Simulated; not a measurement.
# Mg2Bi2Ca, r2SCAN: a self-consistent calculation at fixed positions

Program: an electronic-structure code (development build), plane waves with its own PAW datasets. The cell is strained, with displaced atoms. It was generated, and needn't be a real material.

## Input

Lengths are in Å, energies in eV and positions fractional. Keys for the starting density, mixing and convergence are left out.

```yaml
crystal:
  lattice:
    - [2.384129, 4.040214, 0.034411]
    - [-2.425405, 4.064045, -0.011809]
    - [0.075045, 0.021188, 7.576394]
  atoms:
    - { symbol: Mg, position: [0.327801, 0.340915, 0.610935] }
    - { symbol: Mg, position: [0.639972, 0.693828, 0.40916] }
    - { symbol: Bi, position: [0.379683, 0.27973, 0.239947] }
    - { symbol: Bi, position: [0.671544, 0.646938, 0.75155] }
    - { symbol: Ca, position: [0.020496, 0.003012, 0.967095] }
kpoints:
  mp_grid: { grid: [5, 4, 3], shift: [0.5, 0.5, 0.0] }
magnetization:
  spin_polarized: false
scf:
  occupations: { method: cold, width: 0.2346 }
  lower_state_search: "off"
hamiltonian:
  pseudopotentials: { kind: paw }
  xc: r2scan
basis:
  ecutwfc: 500
```

## Result

- Free energy: -30499.4425 eV per cell, -6099.8885 eV per atom (its zero depends on the PAW datasets)
- Energy extrapolated to zero smearing: -30499.4425 eV per cell
- Valence electrons: 60
- k-points at the start of the run: 30
- Spin: not polarised

Electrons near each atom are the smooth valence density's integral over a sphere (radii in Å: Mg 1.40, Bi 1.40, Ca 1.40). The spheres may overlap, only waves up to 11 Å⁻¹ are summed, and the values aren't ionic charges.

| Atom | Electrons |
|---|---|
| Mg 1 | 8.92 |
| Mg 2 | 8.97 |
| Bi 3 | 13.05 |
| Bi 4 | 13.17 |
| Ca 5 | 8.35 |

Long-wave Fourier components of the smooth valence density, as the integral over the cell of the density times exp(-iG·r), in electrons:

| h k l | d, Å | Re | Im |
|---|---|---|---|
| 0 0 1 | 7.575 | -5.27 | 2.66 |
| 0 1 0 | 4.154 | -8.51 | -1.34 |
| 1 0 0 | 4.117 | -14.7 | 0.30 |
| 1 1 0 | 4.052 | -11.1 | -1.67 |
| 0 0 2 | 3.788 | -9.13 | 1.03 |
| 0 1 -1 | 3.664 | 20.7 | 2.23 |
| 1 0 1 | 3.648 | 5.21 | 3.13 |
| 0 1 1 | 3.621 | 2.42 | -5.66 |
| 1 0 -1 | 3.588 | 19.7 | -4.89 |
| 1 1 1 | 3.582 | 20.8 | 2.03 |
| 1 1 -1 | 3.564 | 2.88 | -2.16 |
| 0 1 -2 | 2.818 | 21.4 | -0.95 |
| 1 0 2 | 2.815 | -0.06 | 0.94 |
| 0 1 2 | 2.780 | -3.60 | 6.53 |

This state isn't known to be the ground state.
